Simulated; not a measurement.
# ScLi, HSE06: a self-consistent calculation at fixed positions

Program: an electronic-structure code (development build), plane waves with its own PAW datasets. The cell is a known structure type with other elements put in, at an estimated volume. It was generated, and needn't be a real material.

## Input

Lengths are in Å, energies in eV and positions fractional. Keys for the starting density, mixing and convergence are left out.

```yaml
crystal:
  lattice:
    - [3.217169, 0.0, 0.0]
    - [0.0, 3.217169, 0.0]
    - [0.0, 0.0, 3.217169]
  atoms:
    - { symbol: Sc, position: [0.5, 0.5, 0.5] }
    - { symbol: Li, position: [0.0, 0.0, 0.0] }
kpoints:
  mp_grid: { grid: [4, 4, 4], shift: [0, 0, 0] }
magnetization:
  spin_polarized: false
scf:
  occupations: { method: fermi_dirac }
hamiltonian:
  pseudopotentials: { kind: paw }
  xc: hse06
basis:
  ecutwfc: 420
```

## Result

The hybrid ran on the mesh above. Its free energy and density were then corrected to a 6×6×6 mesh, by adding the change that a PBE run showed between the two meshes.

- Free energy: -2339.8225 eV per cell, -1169.9112 eV per atom (its zero depends on the PAW datasets)
- Valence electrons: 14
- k-points at the start of the run: 10
- Spin: not polarised

Electrons near each atom are the smooth valence density's integral over a sphere (radii in Å: Sc 1.40, Li 1.40). The spheres may overlap, only waves up to 11 Å⁻¹ are summed, and the values aren't ionic charges.

| Atom | Electrons |
|---|---|
| Sc 1 | 9.47 |
| Li 2 | 3.17 |

Long-wave Fourier components of the smooth valence density, as its integral over the cell times exp(-iG·r), in electrons:

| h k l | d, Å | Re | Im |
|---|---|---|---|
| 0 0 1 | 3.217 | -4.58 | 0.00 |
| 0 1 0 | 3.217 | -4.58 | 0.00 |
| 1 0 0 | 3.217 | -4.58 | 0.00 |
| 0 1 1 | 2.275 | 6.35 | 0.00 |
| 0 1 -1 | 2.275 | 6.35 | 0.00 |
| 1 0 1 | 2.275 | 6.35 | 0.00 |
| 1 0 -1 | 2.275 | 6.35 | 0.00 |
| 1 1 0 | 2.275 | 6.35 | 0.00 |
| 1 -1 0 | 2.275 | 6.35 | 0.00 |
| 1 1 1 | 1.857 | -2.33 | 0.00 |
| 1 1 -1 | 1.857 | -2.33 | 0.00 |
| 1 -1 1 | 1.857 | -2.33 | 0.00 |
| 1 -1 -1 | 1.857 | -2.33 | 0.00 |
| 0 0 2 | 1.609 | 4.12 | 0.00 |

This state isn't known to be the ground state.
